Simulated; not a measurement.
# Pr2S3Cs2, PBE: a self-consistent calculation at fixed positions

Program: an electronic-structure code (development build), plane waves with its own PAW datasets. The cell is a crystal's, with a point defect. It was generated, and needn't be a real material.

## Input

Lengths are in Å, energies in eV and positions fractional. Keys for the starting density, mixing and convergence are left out.

```yaml
crystal:
  lattice:
    - [6.228722, 3.600454, -0.01311]
    - [-2.089695, 3.623757, -0.001188]
    - [-2.094108, 1.202805, 7.815504]
  atoms:
    - { symbol: Pr, position: [0.255131, 0.242312, 0.498368] }
    - { symbol: Pr, position: [0.751327, 0.744608, 0.512467] }
    - { symbol: S, position: [0.113689, 0.668732, 0.684977] }
    - { symbol: S, position: [0.381871, 0.833969, 0.306961] }
    - { symbol: S, position: [0.888516, 0.363842, 0.303859] }
    - { symbol: Cs, position: [0.983541, 0.983336, 0.997781] }
    - { symbol: Cs, position: [0.516617, 0.514919, 0.99069] }
kpoints:
  mp_grid: { grid: [3, 5, 3], shift: [0.0, 0.5, 0.5] }
magnetization:
  spin_polarized: false
scf:
  occupations: { method: fermi_dirac }
  lower_state_search: "off"
hamiltonian:
  pseudopotentials: { kind: paw }
  xc: pbe
basis:
  ecutwfc: 420
```

## Result

- Free energy: -27925.3592 eV per cell, -3989.3370 eV per atom (its zero depends on the PAW datasets)
- Energy extrapolated to zero smearing: -27924.7985 eV per cell
- Valence electrons: 62
- k-points at the start of the run: 23
- Spin: not polarised

Electrons near each atom are the smooth valence density's integral over a sphere (radii in Å: Pr 1.40, S 1.32, Cs 1.40). The spheres may overlap, only waves up to 11 Å⁻¹ are summed, and the values aren't ionic charges.

| Atom | Electrons |
|---|---|
| Pr 1 | 10.41 |
| Pr 2 | 10.38 |
| S 3 | 5.39 |
| S 4 | 5.36 |
| S 5 | 5.34 |
| Cs 6 | 6.72 |
| Cs 7 | 6.70 |

Long-wave Fourier components of the smooth valence density, as its integral over the cell times exp(-iG·r), in electrons:

| h k l | d, Å | Re | Im |
|---|---|---|---|
| 0 0 1 | 7.814 | -13.5 | -3.94 |
| 1 0 0 | 7.107 | 3.89 | -2.14 |
| 1 0 -1 | 5.718 | -3.07 | -0.23 |
| 1 0 1 | 4.893 | 0.69 | 5.24 |
| 0 1 0 | 4.041 | -2.39 | 4.76 |
| 0 1 1 | 4.040 | -2.64 | -1.97 |
| 0 0 2 | 3.907 | 15.5 | 1.68 |
| 1 0 -2 | 3.673 | -1.77 | 4.72 |
| 1 1 0 | 3.577 | -4.45 | -3.62 |
| 1 -1 -1 | 3.573 | -4.62 | -3.27 |
| 2 0 0 | 3.554 | -4.43 | 3.86 |
| 1 1 1 | 3.455 | 11.1 | 1.08 |
| 1 -1 0 | 3.453 | 11.3 | -0.52 |
| 2 0 -1 | 3.442 | 10.9 | -0.94 |

This state isn't known to be the ground state.
